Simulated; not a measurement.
# Mn2Au2Sb2Hg, a composed functional: a self-consistent calculation at fixed positions

Program: an electronic-structure code (development build), plane waves with its own PAW datasets. The cell is a crystal's, with a point defect. It was generated, and needn't be a real material.

## Input

Lengths are in Å, energies in eV and positions fractional. Keys for the starting density, mixing and convergence are left out.

```yaml
crystal:
  lattice:
    - [-3.318728, -0.028704, 3.335675]
    - [3.424604, -0.101735, 3.441551]
    - [-0.073031, 6.82633, -0.130439]
  atoms:
    - { symbol: Mn, position: [0.015842, 0.985207, 0.492337] }
    - { symbol: Mn, position: [0.514987, 0.50699, 0.993019] }
    - { symbol: Au, position: [0.002461, 0.508654, 0.246824] }
    - { symbol: Au, position: [0.499338, 0.9773, 0.745913] }
    - { symbol: Sb, position: [0.009938, 0.001689, 0.003165] }
    - { symbol: Sb, position: [0.48461, 0.481002, 0.480309] }
    - { symbol: Hg, position: [0.516955, 0.020965, 0.271187] }
kpoints:
  mp_grid: { grid: [4, 4, 3], shift: [0.5, 0.0, 0.5] }
magnetization:
  spin_polarized: false
scf:
  occupations: { method: fermi_dirac }
  lower_state_search: "off"
hamiltonian:
  pseudopotentials: { kind: paw }
  xc: { exchange: r2scan, correlation: pbe }
basis:
  ecutwfc: 500
```

## Result

- Free energy: -60945.2986 eV per cell, -8706.4712 eV per atom (its zero depends on the PAW datasets)
- Energy extrapolated to zero smearing: -60945.1906 eV per cell
- Valence electrons: 118
- k-points at the start of the run: 24
- Spin: not polarised

Electrons near each atom are the smooth valence density's integral over a sphere (radii in Å: Mn 1.40, Au 1.40, Sb 1.40, Hg 1.40). The spheres may overlap, only waves up to 11 Å⁻¹ are summed, and the values aren't ionic charges.

| Atom | Electrons |
|---|---|
| Mn 1 | 14.00 |
| Mn 2 | 13.90 |
| Au 3 | 17.87 |
| Au 4 | 17.82 |
| Sb 5 | 12.97 |
| Sb 6 | 13.05 |
| Hg 7 | 18.76 |

Long-wave Fourier components of the smooth valence density, as its integral over the cell times exp(-iG·r), in electrons:

| h k l | d, Å | Re | Im |
|---|---|---|---|
| 0 0 1 | 6.822 | -2.39 | -19.8 |
| 0 1 0 | 4.852 | 16.2 | 1.16 |
| 1 0 0 | 4.705 | -16.1 | -0.52 |
| 0 1 -1 | 4.035 | -1.71 | -12.9 |
| 1 0 -1 | 3.895 | -1.01 | 16.0 |
| 0 1 1 | 3.878 | -8.41 | 14.2 |
| 1 0 1 | 3.852 | 1.27 | -11.0 |
| 0 0 2 | 3.411 | 2.14 | 6.50 |
| 1 1 0 | 3.385 | 2.22 | 2.01 |
| 1 -1 0 | 3.370 | 1.95 | -2.47 |
| 1 1 -1 | 3.079 | -4.01 | -15.3 |
| 1 -1 1 | 3.046 | -0.58 | 12.5 |
| 1 -1 -1 | 2.997 | 4.48 | -9.86 |
| 1 1 1 | 2.988 | 7.54 | 6.54 |

This state isn't known to be the ground state.
